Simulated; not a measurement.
# Zr3O6, r2SCAN: a self-consistent calculation at fixed positions

Program: an electronic-structure code (development build), plane waves with its own PAW datasets. The cell is a slab in vacuum. It was generated, and needn't be a real material.

## Input

Lengths are in Å, energies in eV and positions fractional. Keys for the starting density, mixing and convergence are left out.

```yaml
crystal:
  lattice:
    - [3.613767, 0.0, 0.0]
    - [1.818207, 3.117716, 0.0]
    - [0.0, 0.0, 16.612756]
  atoms:
    - { symbol: Zr, position: [0.287815, 0.261406, 0.156452] }
    - { symbol: Zr, position: [0.641871, 0.607714, 0.333679] }
    - { symbol: Zr, position: [0.974725, 0.971725, 0.512236] }
    - { symbol: O, position: [0.31471, 0.258339, 0.014379] }
    - { symbol: O, position: [0.613262, 0.621789, 0.205847] }
    - { symbol: O, position: [0.973385, 0.963848, 0.376949] }
    - { symbol: O, position: [0.941022, 0.976141, 0.110294] }
    - { symbol: O, position: [0.275088, 0.313739, 0.287493] }
    - { symbol: O, position: [0.632567, 0.65167, 0.469192] }
kpoints:
  mp_grid: { grid: [6, 6, 1], shift: [0.5, 0.0, 0.0] }
magnetization:
  spin_polarized: false
scf:
  occupations: { method: fermi_dirac }
  lower_state_search: "off"
hamiltonian:
  pseudopotentials: { kind: paw }
  xc: r2scan
basis:
  ecutwfc: 500
```

## Result

- Free energy: -16002.6678 eV per cell, -1778.0742 eV per atom (its zero depends on the PAW datasets)
- Energy extrapolated to zero smearing: -16002.5191 eV per cell
- Valence electrons: 72
- k-points at the start of the run: 18
- Spin: not polarised

Electrons near each atom are the smooth valence density's integral over a sphere (radii in Å: Zr 1.40, O 0.95). The spheres may overlap, only waves up to 11 Å⁻¹ are summed, and the values aren't ionic charges.

| Atom | Electrons |
|---|---|
| Zr 1 | 10.02 |
| Zr 2 | 10.16 |
| Zr 3 | 9.86 |
| O 4 | 5.19 |
| O 5 | 5.83 |
| O 6 | 5.82 |
| O 7 | 5.64 |
| O 8 | 5.84 |
| O 9 | 5.77 |

Long-wave Fourier components of the smooth valence density, as its integral over the cell times exp(-iG·r), in electrons:

| h k l | d, Å | Re | Im |
|---|---|---|---|
| 0 0 1 | 16.613 | -10.2 | -39.9 |
| 0 0 2 | 8.306 | 3.33 | -1.25 |
| 0 0 3 | 5.538 | -7.57 | -5.07 |
| 0 0 4 | 4.153 | 1.92 | -2.85 |
| 0 0 5 | 3.323 | -7.19 | 10.6 |
| 1 1 0 | 3.131 | -0.36 | -2.82 |
| 1 0 0 | 3.122 | 0.41 | -0.13 |
| 0 1 0 | 3.118 | 1.70 | -1.25 |
| 1 1 1 | 3.077 | -14.5 | 10.5 |
| 1 1 -1 | 3.077 | -6.70 | 3.48 |
| 1 0 1 | 3.068 | -4.66 | -7.40 |
| 1 0 -1 | 3.068 | -3.69 | -14.8 |
| 0 1 1 | 3.064 | -2.81 | -8.23 |
| 0 1 -1 | 3.064 | -0.18 | -16.7 |

This state isn't known to be the ground state.
